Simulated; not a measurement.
# CrF6K2Na, a composed functional: a self-consistent calculation at fixed positions

Program: an electronic-structure code (development build), plane waves with its own PAW datasets. The cell is strained, with displaced atoms. It was generated, and needn't be a real material.

## Input

Lengths are in Å, energies in eV and positions fractional. Keys for the starting density, mixing and convergence are left out.

```yaml
crystal:
  lattice:
    - [-0.117146, 4.101263, 4.082876]
    - [4.104078, -0.076487, 4.042217]
    - [4.094886, 4.051413, -0.067295]
  atoms:
    - { symbol: Cr, position: [0.006252, 0.996349, 0.012192] }
    - { symbol: F, position: [0.762658, 0.227404, 0.234008] }
    - { symbol: F, position: [0.236301, 0.766423, 0.233916] }
    - { symbol: F, position: [0.233688, 0.773138, 0.77195] }
    - { symbol: F, position: [0.7669, 0.219172, 0.769725] }
    - { symbol: F, position: [0.215425, 0.244426, 0.77066] }
    - { symbol: F, position: [0.77005, 0.772169, 0.220499] }
    - { symbol: K, position: [0.2526, 0.256983, 0.248779] }
    - { symbol: K, position: [0.740577, 0.749334, 0.769504] }
    - { symbol: Na, position: [0.498806, 0.499908, 0.493814] }
kpoints:
  mp_grid: { grid: [4, 4, 4], shift: [0.0, 0.0, 0.5] }
magnetization:
  spin_polarized: false
scf:
  occupations: { method: fermi_dirac }
  lower_state_search: "off"
hamiltonian:
  pseudopotentials: { kind: paw }
  xc: { exchange: slater, correlation: pbe }
basis:
  ecutwfc: 420
```

## Result

- Free energy: -12420.1489 eV per cell, -1242.0149 eV per atom (its zero depends on the PAW datasets)
- Energy extrapolated to zero smearing: -12419.9467 eV per cell
- Valence electrons: 83
- k-points at the start of the run: 32
- Spin: not polarised

Electrons near each atom are the smooth valence density's integral over a sphere (radii in Å: Cr 1.40, F 0.96, K 1.40, Na 1.40). The spheres may overlap, only waves up to 11 Å⁻¹ are summed, and the values aren't ionic charges.

| Atom | Electrons |
|---|---|
| Cr 1 | 14.59 |
| F 2 | 6.68 |
| F 3 | 6.69 |
| F 4 | 6.67 |
| F 5 | 6.66 |
| F 6 | 6.68 |
| F 7 | 6.68 |
| K 8 | 7.81 |
| K 9 | 7.81 |
| Na 10 | 8.60 |

Long-wave Fourier components of the smooth valence density, as its integral over the cell times exp(-iG·r), in electrons:

| h k l | d, Å | Re | Im |
|---|---|---|---|
| 1 0 0 | 4.839 | 7.88 | -0.39 |
| 0 1 0 | 4.777 | 8.30 | 0.27 |
| 0 0 1 | 4.763 | 9.62 | -1.17 |
| 1 1 1 | 4.660 | 7.87 | -1.33 |
| 0 1 1 | 4.155 | 18.5 | 1.06 |
| 1 0 1 | 4.113 | 18.2 | 0.63 |
| 1 1 0 | 4.095 | 18.4 | 0.50 |
| 1 -1 0 | 2.969 | 15.4 | 1.39 |
| 1 0 -1 | 2.956 | 15.6 | 0.42 |
| 0 1 -1 | 2.912 | 15.3 | 1.45 |
| 2 1 1 | 2.892 | 15.0 | -1.99 |
| 1 1 2 | 2.880 | 14.9 | -1.38 |
| 1 2 1 | 2.879 | 15.1 | 0.12 |
| 1 -1 -1 | 2.538 | 2.94 | 0.38 |

This state isn't known to be the ground state.
